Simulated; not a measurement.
# Zn2Te2N4H8, PBE: a self-consistent calculation at fixed positions

Program: an electronic-structure code (development build), plane waves with its own PAW datasets. The cell is a slab in vacuum. It was generated, and needn't be a real material.

## Input

Lengths are in Å, energies in eV and positions fractional. Keys for the starting density, mixing and convergence are left out.

```yaml
crystal:
  lattice:
    - [7.299379, 0.0, 0.0]
    - [-0.656226, 4.17391, 0.0]
    - [0.0, 0.0, 16.911702]
  atoms:
    - { symbol: Zn, position: [0.545188, 0.779475, 0.344543] }
    - { symbol: Zn, position: [0.449767, 0.229659, 0.140247] }
    - { symbol: Te, position: [0.62895, 0.781307, 0.087769] }
    - { symbol: Te, position: [0.371095, 0.22093, 0.291371] }
    - { symbol: "N", position: [0.814502, 0.841731, 0.293981] }
    - { symbol: "N", position: [0.184089, 0.162718, 0.089993] }
    - { symbol: H, position: [0.808119, 0.82363, 0.235567] }
    - { symbol: H, position: [0.20002, 0.187629, 0.029583] }
    - { symbol: H, position: [0.880554, 0.062549, 0.305112] }
    - { symbol: H, position: [0.122986, 0.944359, 0.10186] }
    - { symbol: "N", position: [0.931186, 0.619226, 0.322642] }
    - { symbol: "N", position: [0.066666, 0.401823, 0.117106] }
    - { symbol: H, position: [0.916186, 0.611845, 0.379017] }
    - { symbol: H, position: [0.085435, 0.402953, 0.174701] }
    - { symbol: H, position: [0.056437, 0.754223, 0.31397] }
    - { symbol: H, position: [0.943134, 0.245756, 0.109425] }
kpoints:
  mp_grid: { grid: [3, 4, 1], shift: [0.0, 0.5, 0.0] }
magnetization:
  spin_polarized: false
scf:
  occupations: { method: fermi_dirac }
  lower_state_search: "off"
hamiltonian:
  pseudopotentials: { kind: paw }
  xc: pbe
basis:
  ecutwfc: 420
```

## Result

- Free energy: -22261.8781 eV per cell, -1391.3674 eV per atom (its zero depends on the PAW datasets)
- Energy extrapolated to zero smearing: -22261.8539 eV per cell
- Valence electrons: 84
- k-points at the start of the run: 6
- Spin: not polarised

Electrons near each atom are the smooth valence density's integral over a sphere (radii in Å: Zn 1.40, Te 1.40, N 1.02, H 0.66). The spheres may overlap, only waves up to 11 Å⁻¹ are summed, and the values aren't ionic charges.

| Atom | Electrons |
|---|---|
| Zn 1 | 11.17 |
| Zn 2 | 11.36 |
| Te 3 | 14.15 |
| Te 4 | 14.20 |
| N 5 | 5.55 |
| N 6 | 5.47 |
| H 7 | 1.00 |
| H 8 | 0.93 |
| H 9 | 1.00 |
| H 10 | 1.03 |
| N 11 | 5.54 |
| N 12 | 5.40 |
| H 13 | 1.09 |
| H 14 | 1.04 |
| H 15 | 0.99 |
| H 16 | 0.94 |

Long-wave Fourier components of the smooth valence density, as its integral over the cell times exp(-iG·r), in electrons:

| h k l | d, Å | Re | Im |
|---|---|---|---|
| 0 0 1 | 16.912 | 16.3 | -63.2 |
| 0 0 2 | 8.456 | -18.5 | -10.2 |
| 1 0 0 | 7.211 | -24.0 | -0.22 |
| 1 0 1 | 6.633 | -5.28 | 17.5 |
| 1 0 -1 | 6.633 | -1.97 | -19.1 |
| 0 0 3 | 5.637 | 15.0 | -16.3 |
| 1 0 2 | 5.487 | 2.89 | 6.46 |
| 1 0 -2 | 5.487 | 8.34 | 1.99 |
| 1 0 3 | 4.441 | 1.63 | 9.74 |
| 1 0 -3 | 4.441 | -8.11 | -0.63 |
| 0 0 4 | 4.228 | -24.1 | -36.5 |
| 0 1 0 | 4.174 | 6.23 | 0.25 |
| 0 1 1 | 4.052 | 0.06 | -11.2 |
| 0 1 -1 | 4.052 | 3.76 | -2.28 |

This state isn't known to be the ground state.
